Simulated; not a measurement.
# Ir2Eu4Ga6, PBE: a self-consistent calculation at fixed positions

Program: an electronic-structure code (development build), plane waves with its own PAW datasets. The cell matches entry 8102952 of the Crystallography Open Database, at 1.039 times its volume per atom.

## Input

Lengths are in Å, energies in eV and positions fractional. Keys for the starting density, mixing and convergence are left out.

```yaml
crystal:
  lattice:
    - [5.751205, 0.0, 0.0]
    - [-2.875602, 4.980694, 0.0]
    - [0.0, 0.0, 8.802376]
  atoms:
    - { symbol: Ir, position: [0.0, 0.0, 0.0] }
    - { symbol: Ir, position: [0.0, 0.0, 0.5] }
    - { symbol: Eu, position: [0.66667, 0.33333, 0.55235] }
    - { symbol: Eu, position: [0.33334, 0.66667, 0.05235] }
    - { symbol: Eu, position: [0.66667, 0.33333, 0.94765] }
    - { symbol: Eu, position: [0.33333, 0.66666, 0.44765] }
    - { symbol: Ga, position: [0.3178, 0.1589, 0.25] }
    - { symbol: Ga, position: [0.1589, 0.3178, 0.75] }
    - { symbol: Ga, position: [0.8411, 0.1589, 0.25] }
    - { symbol: Ga, position: [0.6822, 0.8411, 0.75] }
    - { symbol: Ga, position: [0.8411, 0.6822, 0.25] }
    - { symbol: Ga, position: [0.1589, 0.8411, 0.75] }
kpoints:
  mp_grid: { grid: [4, 4, 2], shift: [0.0, 0.0, 0.0] }
magnetization:
  spin_polarized: false
scf:
  occupations: { method: fermi_dirac }
  lower_state_search: "off"
hamiltonian:
  pseudopotentials: { kind: paw }
  xc: pbe
basis:
  ecutwfc: 420
```

## Result

- Free energy: -81616.5460 eV per cell, -6801.3788 eV per atom (its zero depends on the PAW datasets)
- Energy extrapolated to zero smearing: -81614.9174 eV per cell
- Valence electrons: 180
- k-points at the start of the run: 8
- Spin: not polarised

Electrons near each atom are the smooth valence density's integral over a sphere (radii in Å: Ir 1.40, Eu 1.40, Ga 1.40). The spheres may overlap, only waves up to 11 Å⁻¹ are summed, and the values aren't ionic charges.

| Atom | Electrons |
|---|---|
| Ir 1 | 15.81 |
| Ir 2 | 15.81 |
| Eu 3 | 14.75 |
| Eu 4 | 14.75 |
| Eu 5 | 14.75 |
| Eu 6 | 14.75 |
| Ga 7 | 12.05 |
| Ga 8 | 12.05 |
| Ga 9 | 12.05 |
| Ga 10 | 12.05 |
| Ga 11 | 12.05 |
| Ga 12 | 12.05 |

Long-wave Fourier components of the smooth valence density, as its integral over the cell times exp(-iG·r), in electrons:

| h k l | d, Å | Re | Im |
|---|---|---|---|
| 0 1 0 | 4.981 | 16.1 | 0.00 |
| 1 0 0 | 4.981 | 16.1 | 0.00 |
| 1 -1 0 | 4.981 | 16.1 | 0.00 |
| 0 0 2 | 4.401 | 1.73 | 0.00 |
| 0 1 1 | 4.335 | -2.60 | 0.00 |
| 0 1 -1 | 4.335 | 2.60 | 0.00 |
| 1 0 1 | 4.335 | 2.60 | 0.00 |
| 1 0 -1 | 4.335 | -2.60 | 0.00 |
| 1 -1 1 | 4.335 | -2.60 | 0.00 |
| 1 -1 -1 | 4.335 | 2.60 | 0.00 |
| 0 1 2 | 3.298 | -7.43 | 0.00 |
| 0 1 -2 | 3.298 | -7.43 | 0.00 |
| 1 0 2 | 3.298 | -7.43 | 0.00 |
| 1 0 -2 | 3.298 | -7.43 | 0.00 |

This state isn't known to be the ground state.
